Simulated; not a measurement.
# BO4GeLi, PBE: a self-consistent calculation at fixed positions

Program: an electronic-structure code (development build), plane waves with its own PAW datasets. The cell is strained, with displaced atoms. It was generated, and needn't be a real material.

## Input

Lengths are in Å, energies in eV and positions fractional. Keys for the starting density, mixing and convergence are left out.

```yaml
crystal:
  lattice:
    - [0.021514, 4.449709, 0.004479]
    - [4.582051, 0.021514, 0.088568]
    - [2.233894, 2.232178, -3.437788]
  atoms:
    - { symbol: B, position: [0.748121, 0.223014, 0.519274] }
    - { symbol: O, position: [0.426243, 0.33207, 0.698094] }
    - { symbol: O, position: [0.692862, 0.162371, 0.241228] }
    - { symbol: O, position: [0.840408, 0.995816, 0.701912] }
    - { symbol: O, position: [0.038175, 0.55883, 0.26031] }
    - { symbol: Ge, position: [0.985016, 0.979493, 0.02141] }
    - { symbol: Li, position: [0.467977, 0.476236, 0.995016] }
kpoints:
  mp_grid: { grid: [5, 5, 5], shift: [0.0, 0.5, 0.5] }
magnetization:
  spin_polarized: false
scf:
  occupations: { method: fermi_dirac }
  lower_state_search: "off"
hamiltonian:
  pseudopotentials: { kind: paw }
  xc: pbe
basis:
  ecutwfc: 420
```

## Result

- Free energy: -6928.4269 eV per cell, -989.7753 eV per atom (its zero depends on the PAW datasets)
- Energy extrapolated to zero smearing: -6928.4269 eV per cell
- Valence electrons: 44
- k-points at the start of the run: 63
- Spin: not polarised

Electrons near each atom are the smooth valence density's integral over a sphere (radii in Å: B 1.15, O 0.95, Ge 1.40, Li 1.40). The spheres may overlap, only waves up to 11 Å⁻¹ are summed, and the values aren't ionic charges.

| Atom | Electrons |
|---|---|
| B 1 | 5.78 |
| O 2 | 5.81 |
| O 3 | 5.87 |
| O 4 | 6.08 |
| O 5 | 5.84 |
| Ge 6 | 14.30 |
| Li 7 | 3.69 |

Long-wave Fourier components of the smooth valence density, as the integral over the cell of the density times exp(-iG·r), in electrons:

| h k l | d, Å | Re | Im |
|---|---|---|---|
| 0 1 0 | 3.896 | 9.22 | -7.39 |
| 0 1 1 | 3.760 | 9.69 | 6.60 |
| 1 0 0 | 3.753 | 9.71 | 7.60 |
| 1 0 1 | 3.747 | 10.1 | -7.43 |
| 0 0 1 | 3.482 | 7.61 | -1.56 |
| 1 1 1 | 3.206 | 7.93 | 2.33 |
| 1 -1 0 | 3.176 | 7.62 | 1.57 |
| 1 1 0 | 2.393 | 11.8 | 14.8 |
| 1 -1 1 | 2.377 | 8.16 | 10.7 |
| 1 1 2 | 2.326 | 13.5 | -12.2 |
| 1 -1 -1 | 2.317 | 9.66 | -11.5 |
| 0 2 1 | 2.290 | 0.75 | 1.29 |
| 2 0 1 | 2.225 | -0.09 | -0.76 |
| 0 1 -1 | 2.104 | 4.36 | -0.07 |

This state isn't known to be the ground state.
